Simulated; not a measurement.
# CeZn2Mg, PBE0: a self-consistent calculation at fixed positions

Program: an electronic-structure code (development build), plane waves with its own PAW datasets. The cell matches entry 2214423 of the Crystallography Open Database, at 0.981 times its volume per atom.

## Input

Lengths are in Å, energies in eV and positions fractional. Keys for the starting density, mixing and convergence are left out.

```yaml
crystal:
  lattice:
    - [0.0, 3.49519754, 3.49519754]
    - [3.49519754, 0.0, 3.49519754]
    - [3.49519754, 3.49519754, 0.0]
  atoms:
    - { symbol: Ce, position: [0.0, 0.0, 0.0], spin: 1.0 }
    - { symbol: Zn, position: [0.25, 0.25, 0.25], spin: 0.0 }
    - { symbol: Zn, position: [0.75, 0.75, 0.75], spin: 0.0 }
    - { symbol: Mg, position: [0.5, 0.5, 0.5], spin: 0.0 }
kpoints:
  mp_grid: { grid: [5, 5, 5], shift: [0, 0, 0] }
magnetization:
  spin_polarized: true
scf:
  occupations: { method: fermi_dirac }
hamiltonian:
  pseudopotentials: { kind: paw }
  xc: pbe0
basis:
  ecutwfc: 420
```

## Result

- Free energy: -15140.3831 eV per cell, -3785.0958 eV per atom (its zero depends on the PAW datasets)
- Energy extrapolated to zero smearing: -15140.3653 eV per cell
- Valence electrons: 46
- k-points at the start of the run: 10
- Spin: collinear
- Total spin moment of the cell: about 1.0 μB

Electrons near each atom are the smooth valence density's integral over a sphere (radii in Å: Ce 1.40, Zn 1.40, Mg 1.40). The spheres may overlap, only waves up to 11 Å⁻¹ are summed, and the values aren't ionic charges. The spin moments are the program's own, from other spheres that don't overlap.

| Atom | Electrons | Spin moment, μB |
|---|---|---|
| Ce 1 | 9.25 | 0.80 |
| Zn 2 | 11.19 | 0.03 |
| Zn 3 | 11.19 | 0.03 |
| Mg 4 | 8.85 | -0.01 |

Long-wave Fourier components of the smooth valence density, as its integral over the cell times exp(-iG·r), in electrons:

| h k l | d, Å | Re | Im |
|---|---|---|---|
| 0 0 1 | 4.036 | -1.27 | 0.00 |
| 0 1 0 | 4.036 | -1.27 | 0.00 |
| 1 0 0 | 4.036 | -1.27 | 0.00 |
| 1 1 1 | 4.036 | -1.27 | 0.00 |
| 0 1 1 | 3.495 | -5.09 | 0.00 |
| 1 0 1 | 3.495 | -5.09 | 0.00 |
| 1 1 0 | 3.495 | -5.09 | 0.00 |
| 0 1 -1 | 2.471 | 24.4 | 0.00 |
| 1 0 -1 | 2.471 | 24.4 | 0.00 |
| 1 1 2 | 2.471 | 24.4 | 0.00 |
| 1 2 1 | 2.471 | 24.4 | 0.00 |
| 1 -1 0 | 2.471 | 24.4 | 0.00 |
| 2 1 1 | 2.471 | 24.4 | 0.00 |
| 0 1 2 | 2.108 | -4.06 | 0.00 |

A later search on this cell and these settings reached a lower state, so the state above isn't the ground state. A hybrid can settle in a wrong state on a partly filled d or f shell, so these values are doubtful.
